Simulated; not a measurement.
# Ge2Mn6C2, PBE: a self-consistent calculation at fixed positions

Program: an electronic-structure code (development build), plane waves with its own PAW datasets. The cell is disordered. It was generated, and needn't be a real material.

## Input

Lengths are in Å, energies in eV and positions fractional. Keys for the starting density, mixing and convergence are left out.

```yaml
crystal:
  lattice:
    - [4.84023, 0.560311, -0.524346]
    - [-0.038788, 4.520181, 0.149009]
    - [-0.720027, 0.831676, 5.684906]
  atoms:
    - { symbol: Ge, position: [0.833244, 0.677268, 0.79274] }
    - { symbol: Ge, position: [0.242078, 0.870289, 0.89539] }
    - { symbol: Mn, position: [0.917182, 0.247294, 0.593936] }
    - { symbol: Mn, position: [0.430492, 0.106081, 0.552185] }
    - { symbol: Mn, position: [0.034638, 0.393002, 0.190973] }
    - { symbol: Mn, position: [0.837519, 0.910596, 0.24368] }
    - { symbol: C, position: [0.726202, 0.08719, 0.874349] }
    - { symbol: C, position: [0.519151, 0.484665, 0.901424] }
    - { symbol: Mn, position: [0.518662, 0.526993, 0.256457] }
    - { symbol: Mn, position: [0.241854, 0.628083, 0.560696] }
kpoints:
  mp_grid: { grid: [4, 4, 3], shift: [0.0, 0.0, 0.5] }
magnetization:
  spin_polarized: false
scf:
  occupations: { method: fermi_dirac }
  lower_state_search: "off"
hamiltonian:
  pseudopotentials: { kind: paw }
  xc: pbe
basis:
  ecutwfc: 420
```

## Result

- Free energy: -32475.1695 eV per cell, -3247.5169 eV per atom (its zero depends on the PAW datasets)
- Energy extrapolated to zero smearing: -32474.9285 eV per cell
- Valence electrons: 126
- k-points at the start of the run: 26
- Spin: not polarised

Electrons near each atom are the smooth valence density's integral over a sphere (radii in Å: Ge 1.40, Mn 1.40, C 1.06). The spheres may overlap, only waves up to 11 Å⁻¹ are summed, and the values aren't ionic charges.

| Atom | Electrons |
|---|---|
| Ge 1 | 13.70 |
| Ge 2 | 13.50 |
| Mn 3 | 15.00 |
| Mn 4 | 14.94 |
| Mn 5 | 14.70 |
| Mn 6 | 14.63 |
| C 7 | 3.71 |
| C 8 | 3.68 |
| Mn 9 | 14.87 |
| Mn 10 | 15.01 |

Long-wave Fourier components of the smooth valence density, as its integral over the cell times exp(-iG·r), in electrons:

| h k l | d, Å | Re | Im |
|---|---|---|---|
| 0 0 1 | 5.540 | -13.1 | 1.34 |
| 1 0 0 | 4.739 | 9.43 | -0.28 |
| 0 1 0 | 4.404 | -7.80 | 6.52 |
| 1 0 -1 | 4.108 | -2.05 | 5.67 |
| 0 1 1 | 3.852 | -5.60 | 24.4 |
| 1 1 0 | 3.489 | 4.27 | 0.58 |
| 1 0 1 | 3.245 | 11.6 | 6.76 |
| 0 1 -1 | 3.148 | 5.66 | 3.47 |
| 1 -1 -1 | 3.043 | -8.68 | 10.7 |
| 1 -1 0 | 3.015 | -5.02 | 6.16 |
| 1 1 -1 | 2.967 | -5.80 | -4.61 |
| 1 1 1 | 2.938 | 6.72 | -7.81 |
| 0 0 2 | 2.770 | -13.2 | -10.9 |
| 1 0 -2 | 2.681 | -7.22 | -15.4 |

This state isn't known to be the ground state.
